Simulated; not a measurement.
# K4As4Ti2, LDA: a self-consistent calculation at fixed positions

Program: an electronic-structure code (development build), plane waves with its own PAW datasets. The cell is a known structure type with other elements put in, at an estimated volume. It was generated, and needn't be a real material.

## Input

Lengths are in Å, energies in eV and positions fractional. Keys for the starting density, mixing and convergence are left out.

```yaml
crystal:
  lattice:
    - [6.621534, 0.0, 0.0]
    - [3.310767, -6.949278, 0.0]
    - [0.0, 0.0, -5.758274]
  atoms:
    - { symbol: K, position: [0.40888, 0.18224, 0.75] }
    - { symbol: K, position: [0.59112, 0.81776, 0.25] }
    - { symbol: K, position: [0.79154, 0.41692, 0.75] }
    - { symbol: K, position: [0.20846, 0.58308, 0.25] }
    - { symbol: As, position: [0.28591, 0.79504, 0.75] }
    - { symbol: As, position: [0.71409, 0.20496, 0.25] }
    - { symbol: As, position: [0.08095, 0.20496, 0.25] }
    - { symbol: As, position: [0.91905, 0.79504, 0.75] }
    - { symbol: Ti, position: [0.0, 0.0, 0.0] }
    - { symbol: Ti, position: [0.0, 0.0, 0.5] }
kpoints:
  mp_grid: { grid: [3, 3, 3], shift: [0.0, 0.0, 0.5] }
magnetization:
  spin_polarized: true
  magnetic_field: -118.25
scf:
  occupations: { method: fermi_dirac }
hamiltonian:
  pseudopotentials: { kind: paw }
  xc: lda
basis:
  ecutwfc: 420
```

## Result

- Free energy: -29983.0932 eV per cell, -2998.3093 eV per atom (its zero depends on the PAW datasets)
- Energy extrapolated to zero smearing: -29982.9607 eV per cell
- Valence electrons: 120
- k-points at the start of the run: 8
- Spin: collinear
- Total spin moment of the cell: about -0.8 μB

Electrons near each atom are the smooth valence density's integral over a sphere (radii in Å: K 1.40, As 1.40, Ti 1.40). The spheres may overlap, only waves up to 11 Å⁻¹ are summed, and the values aren't ionic charges. The spin moments are the program's own, from other spheres that don't overlap.

| Atom | Electrons | Spin moment, μB |
|---|---|---|
| K 1 | 7.84 | -0.01 |
| K 2 | 7.84 | -0.01 |
| K 3 | 7.88 | -0.01 |
| K 4 | 7.88 | -0.01 |
| As 5 | 14.37 | 0.00 |
| As 6 | 14.37 | 0.00 |
| As 7 | 14.37 | 0.00 |
| As 8 | 14.37 | 0.00 |
| Ti 9 | 11.44 | -0.22 |
| Ti 10 | 11.44 | -0.22 |

Long-wave Fourier components of the smooth valence density, as its integral over the cell times exp(-iG·r), in electrons:

| h k l | d, Å | Re | Im |
|---|---|---|---|
| 0 1 0 | 6.949 | 30.0 | 0.00 |
| 1 0 0 | 5.978 | 29.7 | 0.00 |
| 1 1 0 | 5.978 | 29.7 | 0.00 |
| 0 1 1 | 4.434 | -28.8 | 0.00 |
| 0 1 -1 | 4.434 | 28.8 | 0.00 |
| 1 0 1 | 4.147 | 6.18 | 0.00 |
| 1 0 -1 | 4.147 | -6.18 | 0.00 |
| 1 1 1 | 4.147 | -6.18 | 0.00 |
| 1 1 -1 | 4.147 | 6.18 | 0.00 |
| 1 2 0 | 3.796 | 3.91 | 0.00 |
| 1 -1 0 | 3.796 | 3.91 | 0.00 |
| 0 2 0 | 3.475 | -22.7 | 0.00 |
| 2 1 0 | 3.311 | 8.45 | 0.00 |
| 1 2 1 | 3.169 | -33.8 | 0.00 |

This state isn't known to be the ground state.
